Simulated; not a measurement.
# Zn12Y, PBE: a self-consistent calculation at fixed positions

Program: an electronic-structure code (development build), plane waves with its own PAW datasets. The cell matches entry 1527707 of the Crystallography Open Database, at 1.020 times its volume per atom.

## Input

Lengths are in Å, energies in eV and positions fractional. Keys for the starting density, mixing and convergence are left out.

```yaml
crystal:
  lattice:
    - [0.0, 0.0, 5.227065]
    - [4.467469, -4.467469, 2.613532]
    - [4.467469, 4.467469, -2.613532]
  atoms:
    - { symbol: Zn, position: [0.0, 0.353, 0.353] }
    - { symbol: Zn, position: [0.353, 0.647, 0.353] }
    - { symbol: Zn, position: [0.0, 0.647, 0.647] }
    - { symbol: Zn, position: [0.647, 0.353, 0.647] }
    - { symbol: "Y", position: [0.0, 0.0, 0.0] }
    - { symbol: Zn, position: [0.5, 0.785, 0.785] }
    - { symbol: Zn, position: [0.285, 0.215, 0.785] }
    - { symbol: Zn, position: [0.5, 0.215, 0.215] }
    - { symbol: Zn, position: [0.715, 0.785, 0.215] }
    - { symbol: Zn, position: [0.5, 0.0, 0.5] }
    - { symbol: Zn, position: [0.5, 0.5, 0.0] }
    - { symbol: Zn, position: [0.0, 0.0, 0.5] }
    - { symbol: Zn, position: [0.0, 0.5, 0.0] }
kpoints:
  mp_grid: { grid: [4, 3, 3], shift: [0.5, 0.5, 0.5] }
magnetization:
  spin_polarized: false
scf:
  occupations: { method: fermi_dirac }
  lower_state_search: "off"
hamiltonian:
  pseudopotentials: { kind: paw }
  xc: pbe
basis:
  ecutwfc: 420
```

## Result

- Free energy: -43679.6949 eV per cell, -3359.9765 eV per atom (its zero depends on the PAW datasets)
- Energy extrapolated to zero smearing: -43679.6686 eV per cell
- Valence electrons: 155
- k-points at the start of the run: 12
- Spin: not polarised

Electrons near each atom are the smooth valence density's integral over a sphere (radii in Å: Zn 1.40, Y 1.40). The spheres may overlap, only waves up to 11 Å⁻¹ are summed, and the values aren't ionic charges.

| Atom | Electrons |
|---|---|
| Zn 1 | 11.22 |
| Zn 2 | 11.23 |
| Zn 3 | 11.22 |
| Zn 4 | 11.23 |
| Y 5 | 8.76 |
| Zn 6 | 11.35 |
| Zn 7 | 11.35 |
| Zn 8 | 11.35 |
| Zn 9 | 11.35 |
| Zn 10 | 11.44 |
| Zn 11 | 11.44 |
| Zn 12 | 11.43 |
| Zn 13 | 11.43 |

Long-wave Fourier components of the smooth valence density, as its integral over the cell times exp(-iG·r), in electrons:

| h k l | d, Å | Re | Im |
|---|---|---|---|
| 0 0 1 | 6.318 | -7.82 | 0.00 |
| 0 1 0 | 6.318 | -7.82 | 0.00 |
| 1 0 -1 | 4.512 | -8.96 | 0.00 |
| 1 1 -1 | 4.512 | -8.97 | 0.00 |
| 1 0 0 | 4.512 | -8.97 | 0.00 |
| 1 1 0 | 4.512 | -8.96 | 0.00 |
| 0 1 -1 | 4.468 | -16.1 | 0.00 |
| 0 1 1 | 4.468 | -16.1 | 0.00 |
| 1 0 -2 | 3.175 | 2.22 | 0.00 |
| 1 1 -2 | 3.175 | 2.22 | 0.00 |
| 1 0 1 | 3.175 | 2.21 | 0.00 |
| 1 2 -1 | 3.175 | 2.22 | 0.00 |
| 1 1 1 | 3.175 | 2.22 | 0.00 |
| 1 2 0 | 3.175 | 2.22 | 0.00 |

This state isn't known to be the ground state.
